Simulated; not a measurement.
# Ga4Li4S8, r2SCAN: a self-consistent calculation at fixed positions

Program: an electronic-structure code (development build), plane waves with its own PAW datasets. The cell is strained, with displaced atoms. It was generated, and needn't be a real material.

## Input

Lengths are in Å, energies in eV and positions fractional. Keys for the starting density, mixing and convergence are left out.

```yaml
crystal:
  lattice:
    - [6.592905, -0.112965, -0.015012]
    - [-0.136372, 7.924862, -0.023883]
    - [-0.01433, -0.018885, 6.102798]
  atoms:
    - { symbol: Ga, position: [0.066111, 0.864273, 0.599964] }
    - { symbol: Ga, position: [0.888714, 0.125703, 0.088914] }
    - { symbol: Ga, position: [0.42008, 0.397927, 0.098603] }
    - { symbol: Ga, position: [0.569054, 0.618371, 0.657427] }
    - { symbol: Li, position: [0.445892, 0.882354, 0.091943] }
    - { symbol: Li, position: [0.551671, 0.145272, 0.602786] }
    - { symbol: Li, position: [0.101098, 0.373749, 0.603357] }
    - { symbol: Li, position: [0.907291, 0.589124, 0.147932] }
    - { symbol: S, position: [0.047107, 0.867279, 0.987302] }
    - { symbol: S, position: [0.904001, 0.100507, 0.476694] }
    - { symbol: S, position: [0.445159, 0.389686, 0.513929] }
    - { symbol: S, position: [0.537348, 0.606209, 0.998371] }
    - { symbol: S, position: [0.920488, 0.676267, 0.515961] }
    - { symbol: S, position: [0.10267, 0.363509, 0.050142] }
    - { symbol: S, position: [0.579027, 0.142261, 0.026994] }
    - { symbol: S, position: [0.389626, 0.895159, 0.481757] }
kpoints:
  mp_grid: { grid: [3, 3, 3], shift: [0.5, 0.5, 0.5] }
magnetization:
  spin_polarized: false
scf:
  occupations: { method: fermi_dirac }
  lower_state_search: "off"
hamiltonian:
  pseudopotentials: { kind: paw }
  xc: r2scan
basis:
  ecutwfc: 500
```

## Result

- Free energy: -23241.3622 eV per cell, -1452.5851 eV per atom (its zero depends on the PAW datasets)
- Energy extrapolated to zero smearing: -23241.3622 eV per cell
- Valence electrons: 112
- k-points at the start of the run: 14
- Spin: not polarised

Electrons near each atom are the smooth valence density's integral over a sphere (radii in Å: Ga 1.40, Li 1.40, S 1.32). The spheres may overlap, only waves up to 11 Å⁻¹ are summed, and the values aren't ionic charges.

| Atom | Electrons |
|---|---|
| Ga 1 | 12.99 |
| Ga 2 | 12.32 |
| Ga 3 | 12.79 |
| Ga 4 | 12.29 |
| Li 5 | 2.91 |
| Li 6 | 3.09 |
| Li 7 | 2.64 |
| Li 8 | 2.86 |
| S 9 | 5.35 |
| S 10 | 5.41 |
| S 11 | 5.52 |
| S 12 | 5.89 |
| S 13 | 5.87 |
| S 14 | 5.53 |
| S 15 | 5.56 |
| S 16 | 5.33 |

Long-wave Fourier components of the smooth valence density, as the integral over the cell of the density times exp(-iG·r), in electrons:

| h k l | d, Å | Re | Im |
|---|---|---|---|
| 0 1 0 | 7.921 | -1.13 | 1.24 |
| 1 0 0 | 6.590 | -2.22 | 1.31 |
| 0 0 1 | 6.103 | 2.68 | 0.95 |
| 1 -1 0 | 5.154 | 23.2 | 0.63 |
| 1 1 0 | 4.983 | 26.8 | 7.58 |
| 0 1 -1 | 4.849 | 13.2 | -17.8 |
| 0 1 1 | 4.820 | -20.8 | -21.3 |
| 1 0 -1 | 4.488 | -4.03 | 4.25 |
| 1 0 1 | 4.467 | -4.07 | 0.15 |
| 0 2 0 | 3.961 | 2.53 | 0.66 |
| 1 -1 1 | 3.938 | 9.15 | 19.8 |
| 1 -1 -1 | 3.937 | -7.44 | 8.75 |
| 1 1 -1 | 3.874 | -5.21 | 3.38 |
| 1 1 1 | 3.845 | 9.48 | 8.03 |

This state isn't known to be the ground state.
